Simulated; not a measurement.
# LuSi2Co2, PBE +U with spin-orbit coupling: a self-consistent calculation at fixed positions

Program: an electronic-structure code (development build), plane waves with its own PAW datasets. The cell is a known structure type with other elements put in, at an estimated volume. It was generated, and needn't be a real material.

## Input

Lengths are in Å, energies in eV and positions fractional. Keys for the starting density, mixing and convergence are left out.

```yaml
crystal:
  lattice:
    - [0.0, 4.050616, 0.0]
    - [4.050616, 0.0, 0.0]
    - [2.025308, 2.025308, -4.611583]
  atoms:
    - { symbol: Lu, position: [0.0, 0.0, 0.0] }
    - { symbol: Si, position: [0.378, 0.378, 0.244] }
    - { symbol: Si, position: [0.622, 0.622, 0.756] }
    - { symbol: Co, position: [0.75, 0.25, 0.5] }
    - { symbol: Co, position: [0.25, 0.75, 0.5] }
kpoints:
  mp_grid: { grid: [5, 5, 4], shift: [0.0, 0.0, 0.5] }
magnetization:
  noncollinear: true
  spin_orbit: true
scf:
  occupations: { method: fermi_dirac }
hamiltonian:
  pseudopotentials: { kind: paw_fr }
  xc: pbe
  hubbard:
    projectors: all-electron-ortho-atomic
    sites: [{ species: Lu, l: f, u_eff: 5.07 }]
basis:
  ecutwfc: 420
```

## Result

- Free energy: -26277.5986 eV per cell, -5255.5197 eV per atom (its zero depends on the PAW datasets)
- Energy extrapolated to zero smearing: -26277.5359 eV per cell
- Valence electrons: 67
- k-points at the start of the run: 30
- Spin: spinor wavefunctions, with every site's spin moment under 0.01 μB

Electrons near each atom are the smooth valence density's integral over a sphere (radii in Å: Lu 1.40, Si 1.40, Co 1.39). The spheres may overlap, only waves up to 11 Å⁻¹ are summed, and the values aren't ionic charges.

| Atom | Electrons |
|---|---|
| Lu 1 | 22.84 |
| Si 2 | 3.79 |
| Si 3 | 3.79 |
| Co 4 | 16.90 |
| Co 5 | 16.90 |

Eigenvalues of the Hubbard occupation matrices (spin and orbital together):

- Lu 1 4f: 1.00 1.00 1.00 1.00 1.00 1.00 1.00 1.00 1.00 1.00 1.00 1.00 1.00 1.00

Long-wave Fourier components of the smooth valence density, as its integral over the cell times exp(-iG·r), in electrons:

| h k l | d, Å | Re | Im |
|---|---|---|---|
| 0 0 1 | 4.612 | -8.71 | 0.00 |
| 0 1 0 | 3.709 | 16.6 | 0.00 |
| 0 1 1 | 3.709 | 16.6 | 0.00 |
| 1 0 0 | 3.709 | 16.6 | 0.00 |
| 1 0 1 | 3.709 | 16.6 | 0.00 |
| 1 1 1 | 2.864 | -6.09 | 0.00 |
| 1 -1 0 | 2.864 | -6.09 | 0.00 |
| 0 1 2 | 2.449 | 15.6 | 0.00 |
| 0 1 -1 | 2.449 | 15.6 | 0.00 |
| 1 0 2 | 2.449 | 15.6 | 0.00 |
| 1 0 -1 | 2.449 | 15.6 | 0.00 |
| 1 1 0 | 2.433 | 37.2 | 0.00 |
| 1 1 2 | 2.433 | 37.2 | 0.00 |
| 1 -1 1 | 2.433 | 37.2 | 0.00 |

This state isn't known to be the ground state.
